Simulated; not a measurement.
# TaCuN2, HSE06: a self-consistent calculation at fixed positions

Program: an electronic-structure code (development build), plane waves with its own PAW datasets. The cell is strained, with displaced atoms. It was generated, and needn't be a real material.

## Input

Lengths are in Å, energies in eV and positions fractional. Keys for the starting density, mixing and convergence are left out.

```yaml
crystal:
  lattice:
    - [3.189842, -0.004588, -0.016838]
    - [-1.598895, 2.703838, -0.028712]
    - [-0.02856, -1.880495, 5.76783]
  atoms:
    - { symbol: Ta, position: [0.506849, 0.005421, 0.504333] }
    - { symbol: Cu, position: [0.999013, 0.993133, 0.004373], spin: 1.0 }
    - { symbol: "N", position: [0.120254, 0.236573, 0.351745] }
    - { symbol: "N", position: [0.868207, 0.74269, 0.643375] }
kpoints:
  mp_grid: { grid: [4, 4, 2], shift: [0, 0, 0] }
magnetization:
  spin_polarized: true
scf:
  occupations: { method: fermi_dirac }
hamiltonian:
  pseudopotentials: { kind: paw }
  xc: hse06
basis:
  ecutwfc: 420
```

## Result

The hybrid ran on the mesh above. Its free energy and density were then corrected to a 7×7×3 mesh, by adding the change that a PBE run showed between the two meshes.

- Free energy: -17325.7923 eV per cell, -4331.4481 eV per atom (its zero depends on the PAW datasets)
- Valence electrons: 42
- k-points at the start of the run: 20
- Spin: collinear, with every site's spin moment under 0.01 μB

Electrons near each atom are the smooth valence density's integral over a sphere (radii in Å: Ta 1.40, Cu 1.40, N 1.02). The spheres may overlap, only waves up to 11 Å⁻¹ are summed, and the values aren't ionic charges.

| Atom | Electrons |
|---|---|
| Ta 1 | 12.09 |
| Cu 2 | 18.50 |
| N 3 | 5.22 |
| N 4 | 5.28 |

Long-wave Fourier components of the smooth valence density, as its integral over the cell times exp(-iG·r), in electrons:

| h k l | d, Å | Re | Im |
|---|---|---|---|
| 0 0 1 | 5.741 | 1.51 | -0.30 |
| 0 0 2 | 2.871 | 18.7 | -1.19 |
| 1 -1 0 | 2.714 | 12.9 | -0.60 |
| 1 0 0 | 2.699 | 12.8 | 0.50 |
| 0 1 -1 | 2.679 | 13.2 | 1.27 |
| 1 0 -1 | 2.631 | 20.0 | 0.39 |
| 1 -1 1 | 2.624 | 19.7 | -1.08 |
| 0 1 0 | 2.557 | 18.8 | 0.42 |
| 0 1 -2 | 2.317 | 12.0 | 1.15 |
| 1 -1 -1 | 2.313 | 12.0 | 0.19 |
| 1 0 1 | 2.289 | 11.8 | -0.85 |
| 1 0 -2 | 2.171 | 3.81 | 0.67 |
| 1 -1 2 | 2.154 | 3.91 | -0.87 |
| 0 1 1 | 2.098 | 4.42 | 0.11 |

This state isn't known to be the ground state.
